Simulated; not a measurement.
# B2Pd6Ce2, r2SCAN: a self-consistent calculation at fixed positions

Program: an electronic-structure code (development build), plane waves with its own PAW datasets. The cell is a known structure type with other elements put in, at an estimated volume. It was generated, and needn't be a real material.

## Input

Lengths are in Å, energies in eV and positions fractional. Keys for the starting density, mixing and convergence are left out.

```yaml
crystal:
  lattice:
    - [8.33103686, 0.0, 0.0]
    - [0.0, 4.16551843, 0.0]
    - [0.0, 0.0, 4.16551843]
  atoms:
    - { symbol: B, position: [0.25, 0.5, 0.5] }
    - { symbol: B, position: [0.75, 0.5, 0.5] }
    - { symbol: Pd, position: [0.0, 0.5, 0.5] }
    - { symbol: Pd, position: [0.5, 0.5, 0.5] }
    - { symbol: Pd, position: [0.25, 0.0, 0.5] }
    - { symbol: Pd, position: [0.75, 0.0, 0.5] }
    - { symbol: Pd, position: [0.25, 0.5, 0.0] }
    - { symbol: Pd, position: [0.75, 0.5, 0.0] }
    - { symbol: Ce, position: [0.0, 0.0, 0.0] }
    - { symbol: Ce, position: [0.5, 0.0, 0.0] }
kpoints:
  mp_grid: { grid: [2, 4, 4], shift: [0.5, 0.5, 0.5] }
magnetization:
  spin_polarized: true
scf:
  occupations: { method: fermi_dirac }
hamiltonian:
  pseudopotentials: { kind: paw }
  xc: r2scan
basis:
  ecutwfc: 500
```

## Result

- Free energy: -55410.8046 eV per cell, -5541.0805 eV per atom (its zero depends on the PAW datasets)
- Energy extrapolated to zero smearing: -55410.6302 eV per cell
- Valence electrons: 138
- k-points at the start of the run: 16 (the crystal's symmetry wasn't imposed)
- Spin: collinear
- Total spin moment of the cell: about 2.0 μB

Electrons near each atom are the smooth valence density's integral over a sphere (radii in Å: B 1.15, Pd 1.40, Ce 1.40). The spheres may overlap, only waves up to 11 Å⁻¹ are summed, and the values aren't ionic charges. The spin moments are the program's own, from other spheres that don't overlap.

| Atom | Electrons | Spin moment, μB |
|---|---|---|
| B 1 | 3.41 | 0.01 |
| B 2 | 3.41 | 0.01 |
| Pd 3 | 17.75 | 0.01 |
| Pd 4 | 17.75 | 0.01 |
| Pd 5 | 17.75 | 0.01 |
| Pd 6 | 17.75 | 0.01 |
| Pd 7 | 17.75 | 0.01 |
| Pd 8 | 17.75 | 0.01 |
| Ce 9 | 9.49 | 0.88 |
| Ce 10 | 9.49 | 0.88 |

Long-wave Fourier components of the smooth valence density, as its integral over the cell times exp(-iG·r), in electrons:

| h k l | d, Å | Re | Im |
|---|---|---|---|
| 0 0 1 | 4.165 | -18.4 | 0.00 |
| 0 1 0 | 4.165 | -18.4 | 0.00 |
| 2 0 0 | 4.165 | -18.4 | 0.00 |
| 0 1 1 | 2.946 | -11.5 | 0.00 |
| 0 1 -1 | 2.946 | -11.5 | 0.00 |
| 2 0 1 | 2.946 | -11.5 | 0.00 |
| 2 0 -1 | 2.946 | -11.5 | 0.00 |
| 2 1 0 | 2.946 | -11.5 | 0.00 |
| 2 -1 0 | 2.946 | -11.5 | 0.00 |
| 2 1 1 | 2.405 | 60.6 | 0.00 |
| 2 1 -1 | 2.405 | 60.6 | 0.00 |
| 2 -1 1 | 2.405 | 60.6 | 0.00 |
| 2 -1 -1 | 2.405 | 60.6 | 0.00 |
| 3 0 1 | 2.311 | 0.02 | 0.00 |

This state isn't known to be the ground state. An open f shell has many self-consistent states, and a run often ends in a higher one.
